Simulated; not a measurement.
# Cu2O6C2H4, PBE: a self-consistent calculation at fixed positions

Program: an electronic-structure code (development build), plane waves with its own PAW datasets. The cell is a slab in vacuum. It was generated, and needn't be a real material.

## Input

Lengths are in Å, energies in eV and positions fractional. Keys for the starting density, mixing and convergence are left out.

```yaml
crystal:
  lattice:
    - [3.37663, 0.0, 0.0]
    - [0.026237, -6.100957, 0.0]
    - [0.0, 0.0, 19.201375]
  atoms:
    - { symbol: Cu, position: [0.104769, 0.533703, 0.331405] }
    - { symbol: Cu, position: [0.102917, 0.032097, 0.330942] }
    - { symbol: O, position: [0.739594, 0.2854, 0.308746] }
    - { symbol: O, position: [0.47489, 0.785937, 0.353336] }
    - { symbol: O, position: [0.14579, 0.585087, 0.229184] }
    - { symbol: O, position: [0.507215, 0.067767, 0.055736] }
    - { symbol: O, position: [0.508565, 0.445603, 0.056464] }
    - { symbol: O, position: [0.155116, 0.962007, 0.229262] }
    - { symbol: C, position: [0.173862, 0.771243, 0.199716] }
    - { symbol: C, position: [0.474882, 0.258349, 0.086466] }
    - { symbol: H, position: [0.23295, 0.764019, 0.144329] }
    - { symbol: H, position: [0.432209, 0.26435, 0.141926] }
    - { symbol: H, position: [0.736545, 0.275568, 0.262294] }
    - { symbol: H, position: [0.925228, 0.755674, 0.023127] }
kpoints:
  mp_grid: { grid: [5, 3, 1], shift: [0.0, 0.5, 0.0] }
magnetization:
  spin_polarized: false
scf:
  occupations: { method: fermi_dirac }
  lower_state_search: "off"
hamiltonian:
  pseudopotentials: { kind: paw }
  xc: pbe
basis:
  ecutwfc: 420
```

## Result

- Free energy: -17208.7261 eV per cell, -1229.1947 eV per atom (its zero depends on the PAW datasets)
- Energy extrapolated to zero smearing: -17208.5910 eV per cell
- Valence electrons: 86
- k-points at the start of the run: 8
- Spin: not polarised

Electrons near each atom are the smooth valence density's integral over a sphere (radii in Å: Cu 1.40, O 0.95, C 1.06, H 0.66). The spheres may overlap, only waves up to 11 Å⁻¹ are summed, and the values aren't ionic charges.

| Atom | Electrons |
|---|---|
| Cu 1 | 18.41 |
| Cu 2 | 18.42 |
| O 3 | 5.87 |
| O 4 | 5.44 |
| O 5 | 5.90 |
| O 6 | 5.74 |
| O 7 | 5.78 |
| O 8 | 5.86 |
| C 9 | 5.36 |
| C 10 | 5.28 |
| H 11 | 0.86 |
| H 12 | 0.89 |
| H 13 | 1.27 |
| H 14 | 0.33 |

Long-wave Fourier components of the smooth valence density, as its integral over the cell times exp(-iG·r), in electrons:

| h k l | d, Å | Re | Im |
|---|---|---|---|
| 0 0 1 | 19.201 | -4.64 | -67.5 |
| 0 0 2 | 9.601 | -29.2 | 22.8 |
| 0 0 3 | 6.401 | 43.3 | 0.78 |
| 0 1 0 | 6.101 | 0.71 | 0.14 |
| 0 1 1 | 5.814 | 2.51 | -6.59 |
| 0 1 -1 | 5.814 | -3.23 | -5.27 |
| 0 1 2 | 5.149 | -4.45 | -6.88 |
| 0 1 -2 | 5.149 | 3.49 | -7.35 |
| 0 0 4 | 4.800 | -9.24 | -42.9 |
| 0 1 3 | 4.416 | -6.76 | -4.69 |
| 0 1 -3 | 4.416 | 5.83 | -4.96 |
| 0 0 5 | 3.840 | -17.8 | 14.4 |
| 0 1 4 | 3.773 | -12.5 | 1.32 |
| 0 1 -4 | 3.773 | 11.9 | -1.33 |

This state isn't known to be the ground state.
